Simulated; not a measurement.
# SiRb2F6, PBE: a self-consistent calculation at fixed positions

Program: an electronic-structure code (development build), plane waves with its own PAW datasets. The cell is a known structure type with other elements put in, at an estimated volume. It was generated, and needn't be a real material.

## Input

Lengths are in Å, energies in eV and positions fractional. Keys for the starting density, mixing and convergence are left out.

```yaml
crystal:
  lattice:
    - [0.0, 4.376057, 4.376057]
    - [4.376057, 0.0, 4.376057]
    - [4.376057, 4.376057, 0.0]
  atoms:
    - { symbol: Si, position: [0.0, 0.0, 0.0] }
    - { symbol: Rb, position: [0.25, 0.25, 0.25] }
    - { symbol: Rb, position: [0.75, 0.75, 0.75] }
    - { symbol: F, position: [0.79, 0.21, 0.21] }
    - { symbol: F, position: [0.21, 0.79, 0.21] }
    - { symbol: F, position: [0.21, 0.79, 0.79] }
    - { symbol: F, position: [0.79, 0.21, 0.79] }
    - { symbol: F, position: [0.21, 0.21, 0.79] }
    - { symbol: F, position: [0.79, 0.79, 0.21] }
kpoints:
  mp_grid: { grid: [4, 4, 4], shift: [0.0, 0.0, 0.0] }
magnetization:
  spin_polarized: false
scf:
  occupations: { method: fermi_dirac }
  lower_state_search: "off"
hamiltonian:
  pseudopotentials: { kind: paw }
  xc: pbe
basis:
  ecutwfc: 420
```

## Result

- Free energy: -12031.5146 eV per cell, -1336.8350 eV per atom (its zero depends on the PAW datasets)
- Energy extrapolated to zero smearing: -12031.5146 eV per cell
- Valence electrons: 64
- k-points at the start of the run: 8
- Spin: not polarised

Electrons near each atom are the smooth valence density's integral over a sphere (radii in Å: Si 1.40, Rb 1.40, F 0.96). The spheres may overlap, only waves up to 11 Å⁻¹ are summed, and the values aren't ionic charges.

| Atom | Electrons |
|---|---|
| Si 1 | 5.11 |
| Rb 2 | 7.44 |
| Rb 3 | 7.44 |
| F 4 | 6.71 |
| F 5 | 6.71 |
| F 6 | 6.71 |
| F 7 | 6.71 |
| F 8 | 6.71 |
| F 9 | 6.71 |

Long-wave Fourier components of the smooth valence density, as its integral over the cell times exp(-iG·r), in electrons:

| h k l | d, Å | Re | Im |
|---|---|---|---|
| 0 0 1 | 5.053 | 11.8 | 0.00 |
| 0 1 0 | 5.053 | 11.8 | 0.00 |
| 1 0 0 | 5.053 | 11.8 | 0.00 |
| 1 1 1 | 5.053 | 11.8 | 0.00 |
| 0 1 1 | 4.376 | 4.08 | 0.00 |
| 1 0 1 | 4.376 | 4.08 | 0.00 |
| 1 1 0 | 4.376 | 4.08 | 0.00 |
| 0 1 -1 | 3.094 | 1.16 | 0.00 |
| 1 0 -1 | 3.094 | 1.16 | 0.00 |
| 1 1 2 | 3.094 | 1.16 | 0.00 |
| 1 2 1 | 3.094 | 1.16 | 0.00 |
| 1 -1 0 | 3.094 | 1.16 | 0.00 |
| 2 1 1 | 3.094 | 1.16 | 0.00 |
| 0 1 2 | 2.639 | -1.43 | 0.00 |

This state isn't known to be the ground state.
